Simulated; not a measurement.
# Ba2N, PBE: a self-consistent calculation at fixed positions

Program: an electronic-structure code (development build), plane waves with its own PAW datasets. The cell matches entry 1535917 of the Crystallography Open Database, at 1.040 times its volume per atom.

## Input

Lengths are in Å, energies in eV and positions fractional. Keys for the starting density, mixing and convergence are left out.

```yaml
crystal:
  lattice:
    - [2.021805, 3.501864, 0.0]
    - [-2.021805, 3.501864, 0.0]
    - [-2.021805, 1.167285, 7.457059]
  atoms:
    - { symbol: Ba, position: [0.2669, 0.4662, 0.8007] }
    - { symbol: Ba, position: [0.7331, 0.5338, 0.1993] }
    - { symbol: "N", position: [0.0, 0.0, 0.0] }
kpoints:
  mp_grid: { grid: [5, 5, 3], shift: [0.0, 0.5, 0.5] }
magnetization:
  spin_polarized: false
scf:
  occupations: { method: fermi_dirac }
  lower_state_search: "off"
hamiltonian:
  pseudopotentials: { kind: paw }
  xc: pbe
basis:
  ecutwfc: 420
```

## Result

- Free energy: -12284.4361 eV per cell, -4094.8120 eV per atom (its zero depends on the PAW datasets)
- Energy extrapolated to zero smearing: -12284.4098 eV per cell
- Valence electrons: 25
- k-points at the start of the run: 24
- Spin: not polarised

Electrons near each atom are the smooth valence density's integral over a sphere (radii in Å: Ba 1.40, N 1.02). The spheres may overlap, only waves up to 11 Å⁻¹ are summed, and the values aren't ionic charges.

| Atom | Electrons |
|---|---|
| Ba 1 | 7.42 |
| Ba 2 | 7.42 |
| N 3 | 4.63 |

Long-wave Fourier components of the smooth valence density, as its integral over the cell times exp(-iG·r), in electrons:

| h k l | d, Å | Re | Im |
|---|---|---|---|
| 0 0 1 | 7.457 | 10.0 | 0.00 |
| 0 0 2 | 3.728 | -3.37 | 0.00 |
| 0 1 1 | 3.460 | 3.11 | 0.00 |
| 1 0 0 | 3.460 | 3.11 | 0.00 |
| 1 1 0 | 3.460 | 3.11 | 0.00 |
| 0 1 0 | 3.342 | -4.21 | 0.00 |
| 1 0 -1 | 3.342 | -4.21 | 0.00 |
| 1 1 1 | 3.342 | -4.21 | 0.00 |
| 0 1 2 | 2.968 | 9.76 | 0.00 |
| 1 0 1 | 2.968 | 9.75 | 0.00 |
| 1 1 -1 | 2.968 | 9.75 | 0.00 |
| 0 1 -1 | 2.758 | 0.26 | 0.00 |
| 1 0 -2 | 2.758 | 0.26 | 0.00 |
| 1 1 2 | 2.758 | 0.26 | 0.00 |

This state isn't known to be the ground state.
